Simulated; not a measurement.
# F6Tl2Zr, PBE: a self-consistent calculation at fixed positions

Program: an electronic-structure code (development build), plane waves with its own PAW datasets. The cell is a known structure type with other elements put in, then strained and with its atoms displaced. It was generated, and needn't be a real material.

## Input

Lengths are in Å, energies in eV and positions fractional. Keys for the starting density, mixing and convergence are left out.

```yaml
crystal:
  lattice:
    - [5.633368, 0.028934, 0.010843]
    - [-2.791627, 4.85903, 0.018103]
    - [0.008484, 0.021254, 4.405918]
  atoms:
    - { symbol: F, position: [0.154861, 0.825868, 0.200647] }
    - { symbol: F, position: [0.170303, 0.339763, 0.212877] }
    - { symbol: F, position: [0.670427, 0.834574, 0.20744] }
    - { symbol: F, position: [0.840552, 0.172611, 0.788272] }
    - { symbol: F, position: [0.336755, 0.162299, 0.793513] }
    - { symbol: F, position: [0.831561, 0.662713, 0.793834] }
    - { symbol: Tl, position: [0.328406, 0.65907, 0.6794] }
    - { symbol: Tl, position: [0.65461, 0.325801, 0.307109] }
    - { symbol: Zr, position: [0.99756, 0.997999, 0.009342] }
kpoints:
  mp_grid: { grid: [4, 4, 4], shift: [0.0, 0.5, 0.0] }
magnetization:
  spin_polarized: false
scf:
  occupations: { method: gaussian, width: 0.0925 }
  lower_state_search: "off"
hamiltonian:
  pseudopotentials: { kind: paw }
  xc: pbe
basis:
  ecutwfc: 420
```

## Result

- Free energy: -31928.0041 eV per cell, -3547.5560 eV per atom (its zero depends on the PAW datasets)
- Energy extrapolated to zero smearing: -31928.0041 eV per cell
- Valence electrons: 80
- k-points at the start of the run: 32
- Spin: not polarised

Electrons near each atom are the smooth valence density's integral over a sphere (radii in Å: F 0.96, Tl 1.40, Zr 1.40). The spheres may overlap, only waves up to 11 Å⁻¹ are summed, and the values aren't ionic charges.

| Atom | Electrons |
|---|---|
| F 1 | 6.85 |
| F 2 | 6.80 |
| F 3 | 6.84 |
| F 4 | 6.81 |
| F 5 | 6.80 |
| F 6 | 6.80 |
| Tl 7 | 11.20 |
| Tl 8 | 11.20 |
| Zr 9 | 12.03 |

Long-wave Fourier components of the smooth valence density, as its integral over the cell times exp(-iG·r), in electrons:

| h k l | d, Å | Re | Im |
|---|---|---|---|
| 1 0 0 | 4.899 | 5.27 | -0.20 |
| 0 1 0 | 4.873 | 4.52 | -0.24 |
| 1 -1 0 | 4.856 | 5.38 | -0.29 |
| 0 0 1 | 4.406 | 10.8 | -0.69 |
| 1 0 1 | 3.289 | 13.7 | 0.79 |
| 0 1 1 | 3.284 | 8.70 | -0.27 |
| 1 -1 -1 | 3.265 | 13.2 | -0.31 |
| 1 0 -1 | 3.263 | 8.54 | 0.55 |
| 1 -1 1 | 3.260 | 8.17 | -1.91 |
| 0 1 -1 | 3.253 | 13.1 | 0.77 |
| 1 1 0 | 2.827 | 7.76 | 1.94 |
| 2 -1 0 | 2.817 | 7.85 | 1.15 |
| 1 -2 0 | 2.802 | 7.72 | -1.19 |
| 2 0 0 | 2.450 | -14.2 | -0.20 |

This state isn't known to be the ground state.
